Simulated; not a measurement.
# Ag2Ga2Se4, a composed functional: a self-consistent calculation at fixed positions

Program: an electronic-structure code (development build), plane waves with its own PAW datasets. The cell matches entry 1509352 of the Crystallography Open Database, at 1.024 times its volume per atom.

## Input

Lengths are in Å, energies in eV and positions fractional. Keys for the starting density, mixing and convergence are left out.

```yaml
crystal:
  lattice:
    - [0.0, 6.04036, 0.0]
    - [6.04036, 0.0, 0.0]
    - [3.02018, 3.02018, -5.485326]
  atoms:
    - { symbol: Ag, position: [0.0, 0.0, 0.0] }
    - { symbol: Ag, position: [0.75, 0.25, 0.5] }
    - { symbol: Ga, position: [0.5, 0.5, 0.0] }
    - { symbol: Ga, position: [0.25, 0.75, 0.5] }
    - { symbol: Se, position: [0.375, 0.4133, 0.75] }
    - { symbol: Se, position: [0.5867, 0.125, 0.25] }
    - { symbol: Se, position: [0.875, 0.8367, 0.75] }
    - { symbol: Se, position: [0.1633, 0.625, 0.25] }
kpoints:
  mp_grid: { grid: [2, 2, 2], shift: [0, 0, 0] }
magnetization:
  spin_polarized: false
scf:
  occupations: { method: gaussian, width: 0.0213 }
hamiltonian:
  pseudopotentials: { kind: paw }
  xc: { exchange: pbesol, correlation: pbesol, exx: { coeff: 0.32 } }
basis:
  ecutwfc: 420
```

## Result

The hybrid ran on the mesh above. Its free energy and density were then corrected to a 4×4×4 mesh, by adding the change that a PBEsol run showed between the two meshes.

- Free energy: -44391.6772 eV per cell, -5548.9596 eV per atom (its zero depends on the PAW datasets)
- Valence electrons: 128
- k-points at the start of the run: 4
- Spin: not polarised

Electrons near each atom are the smooth valence density's integral over a sphere (radii in Å: Ag 1.40, Ga 1.40, Se 1.40). The spheres may overlap, only waves up to 11 Å⁻¹ are summed, and the values aren't ionic charges.

| Atom | Electrons |
|---|---|
| Ag 1 | 18.05 |
| Ag 2 | 18.05 |
| Ga 3 | 12.13 |
| Ga 4 | 12.13 |
| Se 5 | 15.12 |
| Se 6 | 15.12 |
| Se 7 | 15.12 |
| Se 8 | 15.12 |

Long-wave Fourier components of the smooth valence density, as its integral over the cell times exp(-iG·r), in electrons:

| h k l | d, Å | Re | Im |
|---|---|---|---|
| 0 1 0 | 5.291 | 0.59 | -0.59 |
| 0 1 1 | 5.291 | 0.59 | 0.59 |
| 1 0 0 | 5.291 | 0.59 | 0.59 |
| 1 0 1 | 5.291 | 0.59 | -0.59 |
| 1 1 0 | 3.370 | 46.4 | 45.4 |
| 1 -1 1 | 3.370 | 46.4 | 45.4 |
| 1 -1 -1 | 3.370 | 46.4 | -45.4 |
| 1 1 2 | 3.370 | 46.4 | -45.4 |
| 0 1 -1 | 3.128 | 7.69 | 7.69 |
| 1 0 -1 | 3.128 | 7.69 | -7.69 |
| 0 1 2 | 3.128 | 7.69 | -7.69 |
| 1 0 2 | 3.128 | 7.69 | 7.69 |
| 0 2 1 | 3.020 | 2.37 | 0.00 |
| 2 0 1 | 3.020 | 2.37 | 0.00 |

This state isn't known to be the ground state.
